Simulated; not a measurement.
# PdCs2I6, PBE: a self-consistent calculation at fixed positions

Program: an electronic-structure code (development build), plane waves with its own PAW datasets. The cell is strained, with displaced atoms. It was generated, and needn't be a real material.

## Input

Lengths are in Å, energies in eV and positions fractional. Keys for the starting density, mixing and convergence are left out.

```yaml
crystal:
  lattice:
    - [-4.510542, 4.319667, 4.617829]
    - [4.455563, -4.277798, 4.523633]
    - [4.620117, 4.387373, -4.577107]
  atoms:
    - { symbol: Pd, position: [0.002622, 0.993274, 0.985197] }
    - { symbol: Cs, position: [0.74383, 0.262289, 0.476052] }
    - { symbol: Cs, position: [0.273612, 0.719267, 0.505344] }
    - { symbol: I, position: [0.810366, 0.815399, 0.595005] }
    - { symbol: I, position: [0.773017, 0.17513, 0.977947] }
    - { symbol: I, position: [0.195251, 0.202423, 0.428703] }
    - { symbol: I, position: [0.205101, 0.799775, 0.017629] }
    - { symbol: I, position: [0.662625, 0.671199, 0.991427] }
    - { symbol: I, position: [0.344425, 0.355366, 0.997572] }
kpoints:
  mp_grid: { grid: [3, 3, 3], shift: [0.5, 0.5, 0.5] }
magnetization:
  spin_polarized: false
scf:
  occupations: { method: fermi_dirac }
  lower_state_search: "off"
hamiltonian:
  pseudopotentials: { kind: paw }
  xc: pbe
basis:
  ecutwfc: 420
```

## Result

- Free energy: -63398.3327 eV per cell, -7044.2592 eV per atom (its zero depends on the PAW datasets)
- Energy extrapolated to zero smearing: -63398.3147 eV per cell
- Valence electrons: 138
- k-points at the start of the run: 14
- Spin: not polarised

Electrons near each atom are the smooth valence density's integral over a sphere (radii in Å: Pd 1.40, Cs 1.40, I 1.40). The spheres may overlap, only waves up to 11 Å⁻¹ are summed, and the values aren't ionic charges.

| Atom | Electrons |
|---|---|
| Pd 1 | 17.44 |
| Cs 2 | 6.69 |
| Cs 3 | 6.69 |
| I 4 | 15.16 |
| I 5 | 15.14 |
| I 6 | 15.09 |
| I 7 | 15.18 |
| I 8 | 15.00 |
| I 9 | 15.00 |

Long-wave Fourier components of the smooth valence density, as its integral over the cell times exp(-iG·r), in electrons:

| h k l | d, Å | Re | Im |
|---|---|---|---|
| 1 0 -1 | 6.479 | 15.2 | -0.02 |
| 0 1 0 | 6.401 | 19.8 | 2.22 |
| 0 0 1 | 6.361 | 36.2 | 4.08 |
| 1 0 0 | 6.334 | 15.6 | 0.37 |
| 0 1 -1 | 6.274 | 16.3 | 1.67 |
| 1 -1 0 | 6.205 | 37.9 | 3.71 |
| 1 1 -1 | 4.570 | 45.1 | 4.74 |
| 1 -1 -1 | 4.537 | 8.32 | -5.41 |
| 1 -1 1 | 4.352 | 4.12 | 3.14 |
| 1 0 -2 | 3.723 | -2.48 | -3.31 |
| 1 1 -2 | 3.714 | 12.0 | -0.14 |
| 1 1 0 | 3.709 | 17.3 | 6.14 |
| 2 0 -1 | 3.707 | 14.4 | -3.85 |
| 0 1 1 | 3.705 | -6.22 | 5.97 |

This state isn't known to be the ground state.
